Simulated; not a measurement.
# SrTiO3, PBE +U: a self-consistent calculation at fixed positions

Program: an electronic-structure code (development build), plane waves with its own PAW datasets. The cell is strained, with displaced atoms. It was generated, and needn't be a real material.

## Input

Lengths are in Å, energies in eV and positions fractional. Keys for the starting density, mixing and convergence are left out.

```yaml
crystal:
  lattice:
    - [3.957801, -0.063281, 0.093522]
    - [-0.063281, 3.96242, -0.061924]
    - [0.093522, -0.061924, 3.969328]
  atoms:
    - { symbol: Sr, position: [0.006966, 0.988506, 0.987949] }
    - { symbol: Ti, position: [0.484224, 0.457594, 0.456988] }
    - { symbol: O, position: [0.99008, 0.544707, 0.514091] }
    - { symbol: O, position: [0.424377, 0.980208, 0.532675] }
    - { symbol: O, position: [0.486408, 0.511924, 0.014595] }
kpoints:
  mp_grid: { grid: [5, 5, 5], shift: [0.5, 0.0, 0.0] }
magnetization:
  spin_polarized: true
scf:
  occupations: { method: fermi_dirac, width: 0.083 }
hamiltonian:
  pseudopotentials: { kind: paw }
  xc: pbe
  hubbard:
    projectors: all-electron-ortho-atomic
    sites: [{ species: Ti, l: d, u_eff: 4.19 }]
basis:
  ecutwfc: 420
```

## Result

- Free energy: -7750.1261 eV per cell, -1550.0252 eV per atom (its zero depends on the PAW datasets)
- Energy extrapolated to zero smearing: -7750.1261 eV per cell
- Valence electrons: 40
- k-points at the start of the run: 63
- Spin: collinear, with every site's spin moment under 0.01 μB

Electrons near each atom are the smooth valence density's integral over a sphere (radii in Å: Sr 1.40, Ti 1.40, O 0.95). The spheres may overlap, only waves up to 11 Å⁻¹ are summed, and the values aren't ionic charges.

| Atom | Electrons |
|---|---|
| Sr 1 | 8.09 |
| Ti 2 | 11.85 |
| O 3 | 5.71 |
| O 4 | 5.73 |
| O 5 | 5.76 |

Eigenvalues of the Hubbard occupation matrices (spin up; spin down):

- Ti 2 3d: 0.16 0.18 0.19 0.28 0.29; 0.16 0.18 0.19 0.28 0.29

Long-wave Fourier components of the smooth valence density, as its integral over the cell times exp(-iG·r), in electrons:

| h k l | d, Å | Re | Im |
|---|---|---|---|
| 0 0 1 | 3.965 | -7.22 | -0.78 |
| 0 1 0 | 3.959 | -7.11 | 0.68 |
| 1 0 0 | 3.953 | -6.93 | -3.62 |
| 1 0 1 | 2.867 | 6.19 | 3.96 |
| 0 1 -1 | 2.845 | 6.90 | -2.39 |
| 1 -1 0 | 2.842 | 7.11 | -3.96 |
| 0 1 1 | 2.760 | 5.35 | 3.59 |
| 1 1 0 | 2.755 | 6.89 | 1.06 |
| 1 0 -1 | 2.736 | 5.52 | -0.36 |
| 1 -1 1 | 2.372 | 8.68 | 0.99 |
| 1 1 1 | 2.275 | 8.90 | -3.03 |
| 1 -1 -1 | 2.252 | 7.63 | 6.06 |
| 1 1 -1 | 2.251 | 7.05 | 1.82 |
| 0 0 2 | 1.982 | 14.9 | 0.42 |

This state isn't known to be the ground state.
